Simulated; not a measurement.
# ErP, a composed functional: a self-consistent calculation at fixed positions

Program: an electronic-structure code (development build), plane waves with its own PAW datasets. The cell is a known structure type with other elements put in, at an estimated volume. It was generated, and needn't be a real material.

## Input

Lengths are in Å, energies in eV and positions fractional. Keys for the starting density, mixing and convergence are left out.

```yaml
crystal:
  lattice:
    - [0.0, 2.772183, 2.772183]
    - [2.772183, 0.0, 2.772183]
    - [2.772183, 2.772183, 0.0]
  atoms:
    - { symbol: Er, position: [0.0, 0.0, 0.0] }
    - { symbol: P, position: [0.5, 0.5, 0.5] }
kpoints:
  mp_grid: { grid: [3, 3, 3], shift: [0, 0, 0] }
magnetization:
  spin_polarized: false
scf:
  occupations: { method: cold, width: 0.0382 }
hamiltonian:
  pseudopotentials: { kind: paw }
  xc: { exchange: pbe, correlation: pbe, exx: { coeff: 0.171 } }
basis:
  ecutwfc: 420
```

## Result

The hybrid ran on the mesh above. Its free energy and density were then corrected to a 6×6×6 mesh, by adding the change that a PBE run showed between the two meshes.

- Free energy: -12841.3335 eV per cell, -6420.6668 eV per atom (its zero depends on the PAW datasets)
- Valence electrons: 27
- Spin: not polarised

Electrons near each atom are the smooth valence density's integral over a sphere (radii in Å: Er 1.40, P 1.39). The spheres may overlap, only waves up to 11 Å⁻¹ are summed, and the values aren't ionic charges.

| Atom | Electrons |
|---|---|
| Er 1 | 20.09 |
| P 2 | 4.63 |

Long-wave Fourier components of the smooth valence density, as its integral over the cell times exp(-iG·r), in electrons:

| h k l | d, Å | Re | Im |
|---|---|---|---|
| 0 0 1 | 3.201 | 13.0 | 0.00 |
| 0 1 0 | 3.201 | 13.0 | 0.00 |
| 1 0 0 | 3.201 | 13.0 | 0.00 |
| 1 1 1 | 3.201 | 13.0 | 0.00 |
| 0 1 1 | 2.772 | 15.3 | 0.00 |
| 1 0 1 | 2.772 | 15.3 | 0.00 |
| 1 1 0 | 2.772 | 15.3 | 0.00 |
| 0 1 -1 | 1.960 | 10.2 | 0.00 |
| 1 0 -1 | 1.960 | 10.2 | 0.00 |
| 1 1 2 | 1.960 | 10.2 | 0.00 |
| 1 2 1 | 1.960 | 10.2 | 0.00 |
| 1 -1 0 | 1.960 | 10.2 | 0.00 |
| 2 1 1 | 1.960 | 10.2 | 0.00 |
| 0 1 2 | 1.672 | 8.18 | 0.00 |

A later search on this cell and these settings reached a state 227 meV per atom lower, so the state above isn't the ground state.
